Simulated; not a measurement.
# Ag4O4Ni2, PBE +U: a self-consistent calculation at fixed positions

Program: an electronic-structure code (development build), plane waves with its own PAW datasets. The cell matches entry 1528977 of the Crystallography Open Database, at 0.986 times its volume per atom.

## Input

Lengths are in Å, energies in eV and positions fractional. Keys for the starting density, mixing and convergence are left out.

```yaml
crystal:
  lattice:
    - [0.0, 1.67479792, 15.98382502]
    - [-1.45041608, -0.83739896, 15.98382502]
    - [1.45041608, -0.83739896, 15.98382502]
  atoms:
    - { symbol: Ag, position: [0.10685, 0.10685, 0.10685], spin: 0.0 }
    - { symbol: Ag, position: [0.60685, 0.60685, 0.60685], spin: 0.0 }
    - { symbol: Ag, position: [0.39315, 0.39315, 0.39315], spin: 0.0 }
    - { symbol: Ag, position: [0.89315, 0.89315, 0.89315], spin: 0.0 }
    - { symbol: O, position: [0.1881, 0.1881, 0.1881], spin: 0.0 }
    - { symbol: O, position: [0.6881, 0.6881, 0.6881], spin: 0.0 }
    - { symbol: O, position: [0.3119, 0.3119, 0.3119], spin: 0.0 }
    - { symbol: O, position: [0.8119, 0.8119, 0.8119], spin: 0.0 }
    - { symbol: Ni, position: [0.0, 0.0, 0.0], spin: 2.0 }
    - { symbol: Ni, position: [0.5, 0.5, 0.5], spin: -2.0 }
kpoints:
  mp_grid: { grid: [7, 7, 7], shift: [0.0, 0.0, 0.0] }
magnetization:
  spin_polarized: true
scf:
  occupations: { method: fermi_dirac }
  lower_state_search: "off"
hamiltonian:
  pseudopotentials: { kind: paw }
  xc: pbe
  hubbard:
    projectors: all-electron-ortho-atomic
    sites: [{ species: Ni, l: d, u_eff: 3.55 }]
basis:
  ecutwfc: 420
```

## Result

- Free energy: -44302.5329 eV per cell, -4430.2533 eV per atom (its zero depends on the PAW datasets)
- Energy extrapolated to zero smearing: -44302.4645 eV per cell
- Valence electrons: 136
- k-points at the start of the run: 44
- Spin: collinear
- Total spin moment of the cell: about 0.0 μB

Electrons near each atom are the smooth valence density's integral over a sphere (radii in Å: Ag 1.40, O 0.95, Ni 1.38). The spheres may overlap, only waves up to 11 Å⁻¹ are summed, and the values aren't ionic charges. The spin moments are the program's own, from other spheres that don't overlap.

| Atom | Electrons | Spin moment, μB |
|---|---|---|
| Ag 1 | 18.07 | 0.01 |
| Ag 2 | 18.07 | -0.01 |
| Ag 3 | 18.07 | -0.01 |
| Ag 4 | 18.07 | 0.01 |
| O 5 | 5.63 | 0.06 |
| O 6 | 5.63 | -0.06 |
| O 7 | 5.63 | -0.06 |
| O 8 | 5.63 | 0.06 |
| Ni 9 | 18.34 | 1.16 |
| Ni 10 | 18.34 | -1.16 |

Long-wave Fourier components of the smooth valence density, as its integral over the cell times exp(-iG·r), in electrons:

| h k l | d, Å | Re | Im |
|---|---|---|---|
| 2 2 2 | 7.992 | 5.18 | 0.00 |
| 4 4 4 | 3.996 | 17.4 | 0.00 |
| 6 6 6 | 2.664 | 53.6 | 0.00 |
| 1 0 1 | 2.498 | 23.3 | 0.00 |
| 1 1 0 | 2.498 | 23.3 | 0.00 |
| 0 1 1 | 2.498 | 23.3 | 0.00 |
| 1 1 2 | 2.459 | -13.8 | 0.00 |
| 1 2 1 | 2.459 | -13.8 | 0.00 |
| 2 1 1 | 2.459 | -13.8 | 0.00 |
| 3 2 3 | 2.317 | 33.5 | 0.00 |
| 2 3 3 | 2.317 | 33.5 | 0.00 |
| 3 3 2 | 2.317 | 33.5 | 0.00 |
| 3 3 4 | 2.225 | 67.6 | 0.00 |
| 4 3 3 | 2.225 | 67.6 | 0.00 |

This state isn't known to be the ground state.
